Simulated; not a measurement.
# Se6GeK2, PBEsol: a self-consistent calculation at fixed positions

Program: an electronic-structure code (development build), plane waves with its own PAW datasets. The cell is a known structure type with other elements put in, at an estimated volume. It was generated, and needn't be a real material.

## Input

Lengths are in Å, energies in eV and positions fractional. Keys for the starting density, mixing and convergence are left out.

```yaml
crystal:
  lattice:
    - [0.0, 4.773394, 4.773394]
    - [4.773394, 0.0, 4.773394]
    - [4.773394, 4.773394, 0.0]
  atoms:
    - { symbol: Se, position: [0.79325, 0.20675, 0.20675] }
    - { symbol: Se, position: [0.20675, 0.79325, 0.20675] }
    - { symbol: Se, position: [0.20675, 0.79325, 0.79325] }
    - { symbol: Se, position: [0.79325, 0.20675, 0.79325] }
    - { symbol: Se, position: [0.20675, 0.20675, 0.79325] }
    - { symbol: Se, position: [0.79325, 0.79325, 0.20675] }
    - { symbol: Ge, position: [0.0, 0.0, 0.0] }
    - { symbol: K, position: [0.25, 0.25, 0.25] }
    - { symbol: K, position: [0.75, 0.75, 0.75] }
kpoints:
  mp_grid: { grid: [3, 3, 3], shift: [0.0, 0.0, 0.0] }
magnetization:
  spin_polarized: false
scf:
  occupations: { method: fermi_dirac }
  lower_state_search: "off"
hamiltonian:
  pseudopotentials: { kind: paw }
  xc: pbesol
basis:
  ecutwfc: 420
```

## Result

- Free energy: -39818.8219 eV per cell, -4424.3135 eV per atom (its zero depends on the PAW datasets)
- Energy extrapolated to zero smearing: -39818.7487 eV per cell
- Valence electrons: 128
- k-points at the start of the run: 4
- Spin: not polarised

Electrons near each atom are the smooth valence density's integral over a sphere (radii in Å: Se 1.40, Ge 1.40, K 1.40). The spheres may overlap, only waves up to 11 Å⁻¹ are summed, and the values aren't ionic charges.

| Atom | Electrons |
|---|---|
| Se 1 | 15.45 |
| Se 2 | 15.45 |
| Se 3 | 15.45 |
| Se 4 | 15.45 |
| Se 5 | 15.45 |
| Se 6 | 15.45 |
| Ge 7 | 17.06 |
| K 8 | 7.81 |
| K 9 | 7.81 |

Long-wave Fourier components of the smooth valence density, as its integral over the cell times exp(-iG·r), in electrons:

| h k l | d, Å | Re | Im |
|---|---|---|---|
| 0 0 1 | 5.512 | 34.9 | 0.00 |
| 0 1 0 | 5.512 | 34.9 | 0.00 |
| 1 0 0 | 5.512 | 34.9 | 0.00 |
| 1 1 1 | 5.512 | 34.9 | 0.00 |
| 0 1 1 | 4.773 | 29.1 | 0.00 |
| 1 0 1 | 4.773 | 29.1 | 0.00 |
| 1 1 0 | 4.773 | 29.1 | 0.00 |
| 0 1 -1 | 3.375 | 4.84 | 0.00 |
| 1 0 -1 | 3.375 | 4.84 | 0.00 |
| 1 1 2 | 3.375 | 4.84 | 0.00 |
| 1 -1 0 | 3.375 | 4.84 | 0.00 |
| 1 2 1 | 3.375 | 4.84 | 0.00 |
| 2 1 1 | 3.375 | 4.84 | 0.00 |
| 0 1 2 | 2.878 | 5.44 | 0.00 |

This state isn't known to be the ground state.
